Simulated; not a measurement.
# LaTe, a composed functional: a self-consistent calculation at fixed positions

Program: an electronic-structure code (development build), plane waves with its own PAW datasets. The cell is a known structure type with other elements put in, then strained and with its atoms displaced. It was generated, and needn't be a real material.

## Input

Lengths are in Å, energies in eV and positions fractional. Keys for the starting density, mixing and convergence are left out.

```yaml
crystal:
  lattice:
    - [-0.087627, 3.215926, 2.97335]
    - [3.022203, -0.047398, 2.93312]
    - [3.028368, 3.181862, -0.053563]
  atoms:
    - { symbol: La, position: [0.924813, 0.97675, 0.080344] }
    - { symbol: Te, position: [0.571699, 0.369362, 0.539555] }
kpoints:
  mp_grid: { grid: [5, 5, 5], shift: [0.5, 0.0, 0.0] }
magnetization:
  spin_polarized: false
scf:
  occupations: { method: fermi_dirac }
  lower_state_search: "off"
hamiltonian:
  pseudopotentials: { kind: paw }
  xc: { exchange: { b88: 0.6, rpw86: 0.4 }, correlation: pbesol }
basis:
  ecutwfc: 420
```

## Result

- Free energy: -13322.8464 eV per cell, -6661.4232 eV per atom (its zero depends on the PAW datasets)
- Energy extrapolated to zero smearing: -13322.8239 eV per cell
- Valence electrons: 27
- k-points at the start of the run: 63
- Spin: not polarised

Electrons near each atom are the smooth valence density's integral over a sphere (radii in Å: La 1.40, Te 1.40). The spheres may overlap, only waves up to 11 Å⁻¹ are summed, and the values aren't ionic charges.

| Atom | Electrons |
|---|---|
| La 1 | 8.48 |
| Te 2 | 14.51 |

Long-wave Fourier components of the smooth valence density, as its integral over the cell times exp(-iG·r), in electrons:

| h k l | d, Å | Re | Im |
|---|---|---|---|
| 1 0 0 | 3.626 | -5.10 | 7.25 |
| 0 0 1 | 3.576 | -5.95 | 0.12 |
| 0 1 0 | 3.559 | -2.20 | -7.18 |
| 1 1 1 | 3.490 | -5.56 | -0.71 |
| 1 0 1 | 3.222 | 12.2 | -6.60 |
| 0 1 1 | 3.067 | 12.0 | 3.74 |
| 1 1 0 | 2.979 | 12.0 | 5.69 |
| 1 -1 0 | 2.251 | 4.06 | -6.01 |
| 1 1 2 | 2.193 | 8.44 | -1.56 |
| 0 1 -1 | 2.193 | 4.81 | 7.10 |
| 2 1 1 | 2.182 | 7.98 | -1.10 |
| 1 0 -1 | 2.171 | 7.56 | 0.21 |
| 1 2 1 | 2.104 | 5.37 | 5.59 |
| 2 0 1 | 1.937 | -1.15 | 5.76 |

This state isn't known to be the ground state.
